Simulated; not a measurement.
# Rb2Cl6V2, LDA: a self-consistent calculation at fixed positions

Program: an electronic-structure code (development build), plane waves with its own PAW datasets. The cell is a crystal's, with a point defect. It was generated, and needn't be a real material.

## Input

Lengths are in Å, energies in eV and positions fractional. Keys for the starting density, mixing and convergence are left out.

```yaml
crystal:
  lattice:
    - [7.282266, 0.017496, -0.105132]
    - [-3.625981, 6.016306, 0.008799]
    - [-0.089238, -0.042897, 5.958335]
  atoms:
    - { symbol: Rb, position: [0.3375, 0.669713, 0.750716] }
    - { symbol: Rb, position: [0.669729, 0.329445, 0.252628] }
    - { symbol: Cl, position: [0.166841, 0.326339, 0.255701] }
    - { symbol: Cl, position: [0.837326, 0.169531, 0.749357] }
    - { symbol: Cl, position: [0.668917, 0.834951, 0.248981] }
    - { symbol: Cl, position: [0.831492, 0.677233, 0.752709] }
    - { symbol: Cl, position: [0.163994, 0.836514, 0.252359] }
    - { symbol: V, position: [0.32075, 0.157657, 0.752234] }
    - { symbol: V, position: [0.001212, 0.997342, 0.998275] }
    - { symbol: Cl, position: [0.000466, 0.994551, 0.497356] }
kpoints:
  mp_grid: { grid: [3, 3, 3], shift: [0.0, 0.0, 0.0] }
magnetization:
  spin_polarized: false
scf:
  occupations: { method: tetrahedron }
  lower_state_search: "off"
hamiltonian:
  pseudopotentials: { kind: paw }
  xc: lda
basis:
  ecutwfc: 420
```

## Result

- Free energy: -18330.2716 eV per cell, -1833.0272 eV per atom (its zero depends on the PAW datasets)
- Valence electrons: 86
- k-points at the start of the run: 14
- Spin: not polarised

Electrons near each atom are the smooth valence density's integral over a sphere (radii in Å: Rb 1.40, Cl 1.28, V 1.40). The spheres may overlap, only waves up to 11 Å⁻¹ are summed, and the values aren't ionic charges.

| Atom | Electrons |
|---|---|
| Rb 1 | 7.43 |
| Rb 2 | 7.42 |
| Cl 3 | 6.17 |
| Cl 4 | 6.16 |
| Cl 5 | 6.19 |
| Cl 6 | 6.19 |
| Cl 7 | 6.18 |
| V 8 | 11.77 |
| V 9 | 11.98 |
| Cl 10 | 6.26 |

Long-wave Fourier components of the smooth valence density, as its integral over the cell times exp(-iG·r), in electrons:

| h k l | d, Å | Re | Im |
|---|---|---|---|
| 1 0 0 | 6.244 | 14.5 | -5.02 |
| 1 -1 0 | 6.218 | 19.7 | -4.69 |
| 0 1 0 | 6.024 | 20.2 | -3.95 |
| 0 0 1 | 5.956 | 5.46 | 5.31 |
| 1 0 -1 | 4.382 | -1.31 | 1.79 |
| 1 -1 -1 | 4.340 | 2.79 | -3.30 |
| 0 1 -1 | 4.266 | 2.95 | -2.77 |
| 1 -1 1 | 4.264 | 7.82 | 2.86 |
| 1 0 1 | 4.241 | 11.4 | -1.95 |
| 0 1 1 | 4.205 | 7.60 | 3.23 |
| 2 -1 0 | 3.640 | 9.98 | -2.14 |
| 1 1 0 | 3.523 | 9.81 | -1.67 |
| 1 -2 0 | 3.510 | 19.7 | -1.76 |
| 2 -1 -1 | 3.147 | 4.41 | 4.42 |

This state isn't known to be the ground state.
